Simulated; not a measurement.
# Si8C9, PBEsol: a self-consistent calculation at fixed positions

Program: an electronic-structure code (development build), plane waves with its own PAW datasets. The cell is a slab in vacuum. It was generated, and needn't be a real material.

## Input

Lengths are in Å, energies in eV and positions fractional. Keys for the starting density, mixing and convergence are left out.

```yaml
crystal:
  lattice:
    - [9.35878269, 0.0, 0.0]
    - [-4.67939134, 8.10494356, 0.0]
    - [0.0, 0.0, 12.0]
  atoms:
    - { symbol: Si, position: [0.0, 0.333333333, 0.5] }
    - { symbol: Si, position: [0.0, 0.666666667, 0.5] }
    - { symbol: Si, position: [0.333333333, 0.0, 0.5] }
    - { symbol: Si, position: [0.333333333, 0.333333333, 0.5] }
    - { symbol: Si, position: [0.333333333, 0.666666667, 0.5] }
    - { symbol: Si, position: [0.666666667, 0.0, 0.5] }
    - { symbol: Si, position: [0.666666667, 0.333333333, 0.5] }
    - { symbol: Si, position: [0.666666667, 0.666666667, 0.5] }
    - { symbol: C, position: [0.111111111, 0.222222222, 0.5] }
    - { symbol: C, position: [0.111111111, 0.555555556, 0.5] }
    - { symbol: C, position: [0.111111111, 0.888888889, 0.5] }
    - { symbol: C, position: [0.444444444, 0.222222222, 0.5] }
    - { symbol: C, position: [0.444444444, 0.555555556, 0.5] }
    - { symbol: C, position: [0.444444444, 0.888888889, 0.5] }
    - { symbol: C, position: [0.777777778, 0.222222222, 0.5] }
    - { symbol: C, position: [0.777777778, 0.555555556, 0.5] }
    - { symbol: C, position: [0.777777778, 0.888888889, 0.5] }
kpoints:
  mp_grid: { grid: [3, 3, 1], shift: [0.0, 0.0, 0.0] }
magnetization:
  spin_polarized: true
  initial_magnetization: 1.0
scf:
  occupations: { method: gaussian, width: 0.0447 }
hamiltonian:
  pseudopotentials: { kind: paw }
  xc: pbesol
basis:
  ecutwfc: 420
total_charge: -3
```

## Result

- Free energy: -7178.9516 eV per cell, -422.2913 eV per atom (its zero depends on the PAW datasets)
- Energy extrapolated to zero smearing: -7178.9497 eV per cell
- Valence electrons: 71
- k-points at the start of the run: 3
- Spin: collinear
- Total spin moment of the cell: about 1.2 μB

Electrons near each atom are the smooth valence density's integral over a sphere (radii in Å: Si 1.40, C 1.06). The spheres may overlap, only waves up to 11 Å⁻¹ are summed, and the values aren't ionic charges. The spin moments are the program's own, from other spheres that don't overlap.

| Atom | Electrons | Spin moment, μB |
|---|---|---|
| Si 1 | 4.39 | 0.01 |
| Si 2 | 4.39 | 0.01 |
| Si 3 | 4.39 | 0.01 |
| Si 4 | 4.39 | 0.01 |
| Si 5 | 4.38 | 0.00 |
| Si 6 | 4.39 | 0.01 |
| Si 7 | 4.41 | 0.00 |
| Si 8 | 4.39 | 0.01 |
| C 9 | 3.76 | 0.32 |
| C 10 | 4.15 | 0.04 |
| C 11 | 3.76 | 0.32 |
| C 12 | 4.16 | 0.00 |
| C 13 | 4.15 | 0.04 |
| C 14 | 4.15 | 0.04 |
| C 15 | 4.16 | 0.00 |
| C 16 | 4.16 | 0.00 |
| C 17 | 3.76 | 0.32 |

Long-wave Fourier components of the smooth valence density, as its integral over the cell times exp(-iG·r), in electrons:

| h k l | d, Å | Re | Im |
|---|---|---|---|
| 0 0 1 | 12.000 | -65.4 | 0.00 |
| 1 0 0 | 8.105 | -3.07 | -0.04 |
| 0 1 0 | 8.105 | -3.07 | 0.04 |
| 1 -1 0 | 8.105 | -3.07 | 0.04 |
| 1 0 1 | 6.716 | 2.83 | 0.03 |
| 1 0 -1 | 6.716 | 2.83 | 0.03 |
| 0 1 1 | 6.716 | 2.83 | -0.03 |
| 0 1 -1 | 6.716 | 2.83 | -0.03 |
| 1 -1 1 | 6.716 | 2.83 | -0.03 |
| 1 -1 -1 | 6.716 | 2.83 | -0.03 |
| 0 0 2 | 6.000 | 55.4 | 0.00 |
| 0 1 2 | 4.822 | -2.37 | -0.01 |
| 0 1 -2 | 4.822 | -2.37 | -0.01 |
| 1 0 2 | 4.822 | -2.37 | 0.01 |

This state isn't known to be the ground state.
